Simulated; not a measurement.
# Se4CrNb2, r2SCAN with spin-orbit coupling: a self-consistent calculation at fixed positions

Program: an electronic-structure code (development build), plane waves with its own PAW datasets. The cell is strained, with displaced atoms. It was generated, and needn't be a real material.

## Input

Lengths are in Å, energies in eV and positions fractional. Keys for the starting density, mixing and convergence are left out.

```yaml
crystal:
  lattice:
    - [0.001647, 3.520283, -0.011801]
    - [3.981455, -1.776889, 5.544577]
    - [3.020497, 0.020068, -5.519559]
  atoms:
    - { symbol: Se, position: [0.684865, 0.284506, 0.994114] }
    - { symbol: Se, position: [0.382904, 0.717956, 0.023694] }
    - { symbol: Cr, position: [0.053613, 0.011557, 0.005025], spin: 3, spin_axis: [0.48005, 0.00319, -0.87723] }
    - { symbol: Se, position: [0.932021, 0.799335, 0.571379] }
    - { symbol: Se, position: [0.124065, 0.196268, 0.414275] }
    - { symbol: Nb, position: [0.20901, 0.511991, 0.34667], spin: 1, spin_axis: [0.48005, 0.00319, -0.87723] }
    - { symbol: Nb, position: [0.760758, 0.51462, 0.705259], spin: 1, spin_axis: [0.48005, 0.00319, -0.87723] }
kpoints:
  mp_grid: { grid: [5, 3, 3], shift: [0.0, 0.0, 0.0] }
magnetization:
  noncollinear: true
  spin_orbit: true
scf:
  occupations: { method: fermi_dirac }
hamiltonian:
  pseudopotentials: { kind: paw_fr }
  xc: r2scan
basis:
  ecutwfc: 500
```

## Result

- Free energy: -34402.8536 eV per cell, -4914.6934 eV per atom (its zero depends on the PAW datasets)
- Energy extrapolated to zero smearing: -34402.8022 eV per cell
- Valence electrons: 104
- k-points at the start of the run: 45
- Spin: spinor wavefunctions
- Total spin moment of the cell: about (1.6, 0.0, -2.9) μB

Electrons near each atom are the smooth valence density's integral over a sphere (radii in Å: Se 1.40, Cr 1.40, Nb 1.40). The spheres may overlap, only waves up to 11 Å⁻¹ are summed, and the values aren't ionic charges. The spin moments are the program's own, under a smooth weight round each atom that overlaps its neighbours', so an atom can show some of a neighbour's spin and they needn't add up to the total.

| Atom | Electrons | Spin moment (x, y, z), μB |
|---|---|---|
| Se 1 | 15.24 | -0.01, 0.00, 0.02 |
| Se 2 | 15.26 | -0.01, 0.00, 0.03 |
| Cr 3 | 13.35 | 1.43, 0.01, -2.61 |
| Se 4 | 15.47 | 0.00, 0.00, 0.00 |
| Se 5 | 15.38 | 0.01, 0.00, -0.01 |
| Nb 6 | 11.61 | 0.01, 0.00, -0.01 |
| Nb 7 | 11.49 | -0.01, 0.00, 0.02 |

Long-wave Fourier components of the smooth valence density, as the integral over the cell of the density times exp(-iG·r), in electrons:

| h k l | d, Å | Re | Im |
|---|---|---|---|
| 0 1 0 | 6.152 | -6.04 | 1.07 |
| 0 0 1 | 5.675 | 6.40 | -1.60 |
| 0 1 -1 | 5.528 | 17.7 | -0.30 |
| 0 1 1 | 3.487 | -3.48 | -3.55 |
| 1 -1 0 | 3.387 | 10.3 | -3.36 |
| 0 2 -1 | 3.386 | 5.70 | -2.33 |
| 1 0 0 | 3.382 | 17.7 | -3.59 |
| 0 1 -2 | 3.144 | -4.30 | 2.19 |
| 1 -1 1 | 3.080 | 0.38 | 2.24 |
| 0 2 0 | 3.076 | -14.8 | -3.97 |
| 1 0 -1 | 3.063 | -0.86 | 4.02 |
| 0 0 2 | 2.837 | 33.6 | 0.73 |
| 1 0 1 | 2.769 | -37.0 | 3.88 |
| 0 2 -2 | 2.764 | -34.7 | -2.31 |

This state isn't known to be the ground state.
